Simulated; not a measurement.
# Gd2Mn2Si2, PBE: a self-consistent calculation at fixed positions

Program: an electronic-structure code (development build), plane waves with its own PAW datasets. The cell is strained, with displaced atoms. It was generated, and needn't be a real material.

## Input

Lengths are in Å, energies in eV and positions fractional. Keys for the starting density, mixing and convergence are left out.

```yaml
crystal:
  lattice:
    - [4.164562, -0.00097, 0.047322]
    - [-0.00097, 4.071293, -0.03282]
    - [0.08437, -0.058513, 7.126694]
  atoms:
    - { symbol: Gd, position: [0.265809, 0.249109, 0.654122] }
    - { symbol: Gd, position: [0.747083, 0.749184, 0.335579] }
    - { symbol: Mn, position: [0.731515, 0.273967, 0.982001] }
    - { symbol: Mn, position: [0.242866, 0.748292, 0.993409] }
    - { symbol: Si, position: [0.230138, 0.237702, 0.216616] }
    - { symbol: Si, position: [0.744406, 0.740056, 0.78241] }
kpoints:
  mp_grid: { grid: [4, 5, 3], shift: [0.0, 0.0, 0.0] }
magnetization:
  spin_polarized: false
scf:
  occupations: { method: fermi_dirac }
  lower_state_search: "off"
hamiltonian:
  pseudopotentials: { kind: paw }
  xc: pbe
basis:
  ecutwfc: 420
```

## Result

- Free energy: -27721.4066 eV per cell, -4620.2344 eV per atom (its zero depends on the PAW datasets)
- Energy extrapolated to zero smearing: -27720.4843 eV per cell
- Valence electrons: 74
- k-points at the start of the run: 31
- Spin: not polarised

Electrons near each atom are the smooth valence density's integral over a sphere (radii in Å: Gd 1.40, Mn 1.40, Si 1.40). The spheres may overlap, only waves up to 11 Å⁻¹ are summed, and the values aren't ionic charges.

| Atom | Electrons |
|---|---|
| Gd 1 | 15.87 |
| Gd 2 | 15.86 |
| Mn 3 | 14.44 |
| Mn 4 | 14.41 |
| Si 5 | 3.35 |
| Si 6 | 3.46 |

Long-wave Fourier components of the smooth valence density, as its integral over the cell times exp(-iG·r), in electrons:

| h k l | d, Å | Re | Im |
|---|---|---|---|
| 0 0 1 | 7.125 | 11.9 | 1.60 |
| 1 0 0 | 4.164 | -2.22 | 0.01 |
| 0 1 0 | 4.071 | -1.93 | 0.14 |
| 1 0 1 | 3.632 | 16.2 | -0.73 |
| 0 0 2 | 3.562 | 9.36 | 2.87 |
| 0 1 -1 | 3.560 | -19.6 | 1.18 |
| 1 0 -1 | 3.559 | -16.1 | 1.70 |
| 0 1 1 | 3.510 | 15.8 | 0.51 |
| 1 -1 0 | 2.911 | 2.40 | -3.98 |
| 1 1 0 | 2.910 | -2.03 | 0.60 |
| 1 0 2 | 2.738 | -19.8 | -0.96 |
| 1 -1 1 | 2.721 | -27.8 | -4.24 |
| 0 1 -2 | 2.703 | 15.0 | -0.31 |
| 1 1 1 | 2.699 | 28.3 | 1.61 |

This state isn't known to be the ground state.
